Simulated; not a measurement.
# Ga2Pt2Mn2, r2SCAN: a self-consistent calculation at fixed positions

Program: an electronic-structure code (development build), plane waves with its own PAW datasets. The cell is strained, with displaced atoms. It was generated, and needn't be a real material.

## Input

Lengths are in Å, energies in eV and positions fractional. Keys for the starting density, mixing and convergence are left out.

```yaml
crystal:
  lattice:
    - [4.400989, 0.042848, 0.001225]
    - [-2.163387, 3.738806, -0.022434]
    - [0.001578, -0.032463, 5.560028]
  atoms:
    - { symbol: Ga, position: [0.372615, 0.659421, 0.750267] }
    - { symbol: Ga, position: [0.660198, 0.320495, 0.24718] }
    - { symbol: Pt, position: [0.321533, 0.674934, 0.273665] }
    - { symbol: Pt, position: [0.692999, 0.333379, 0.756476] }
    - { symbol: Mn, position: [0.037522, 0.02854, 0.02989] }
    - { symbol: Mn, position: [0.029731, 0.026133, 0.497841] }
kpoints:
  mp_grid: { grid: [5, 5, 3], shift: [0.5, 0.5, 0.5] }
magnetization:
  spin_polarized: false
scf:
  occupations: { method: fermi_dirac }
  lower_state_search: "off"
hamiltonian:
  pseudopotentials: { kind: paw }
  xc: r2scan
basis:
  ecutwfc: 500
```

## Result

- Free energy: -40461.0505 eV per cell, -6743.5084 eV per atom (its zero depends on the PAW datasets)
- Energy extrapolated to zero smearing: -40460.8595 eV per cell
- Valence electrons: 92
- k-points at the start of the run: 38
- Spin: not polarised

Electrons near each atom are the smooth valence density's integral over a sphere (radii in Å: Ga 1.40, Pt 1.40, Mn 1.40). The spheres may overlap, only waves up to 11 Å⁻¹ are summed, and the values aren't ionic charges.

| Atom | Electrons |
|---|---|
| Ga 1 | 12.29 |
| Ga 2 | 12.33 |
| Pt 3 | 17.16 |
| Pt 4 | 17.09 |
| Mn 5 | 14.25 |
| Mn 6 | 14.28 |

Long-wave Fourier components of the smooth valence density, as the integral over the cell of the density times exp(-iG·r), in electrons:

| h k l | d, Å | Re | Im |
|---|---|---|---|
| 0 0 1 | 5.560 | -1.66 | -2.50 |
| 1 0 0 | 3.831 | 0.24 | -3.21 |
| 1 -1 0 | 3.766 | -0.38 | 0.68 |
| 0 1 0 | 3.760 | 0.94 | -4.33 |
| 1 0 -1 | 3.162 | 6.93 | 4.36 |
| 1 0 1 | 3.147 | -6.53 | -1.11 |
| 0 1 -1 | 3.131 | -2.91 | 1.57 |
| 1 -1 1 | 3.127 | 1.03 | -1.90 |
| 1 -1 -1 | 3.109 | -0.14 | -2.44 |
| 0 1 1 | 3.098 | 3.29 | -5.86 |
| 0 0 2 | 2.780 | -18.1 | 0.14 |
| 1 0 -2 | 2.256 | 30.0 | -1.08 |
| 0 1 -2 | 2.248 | 32.5 | 1.80 |
| 1 0 2 | 2.244 | 31.8 | -8.70 |

This state isn't known to be the ground state. Spin polarisation was switched off, and a magnetic state may lie much lower.
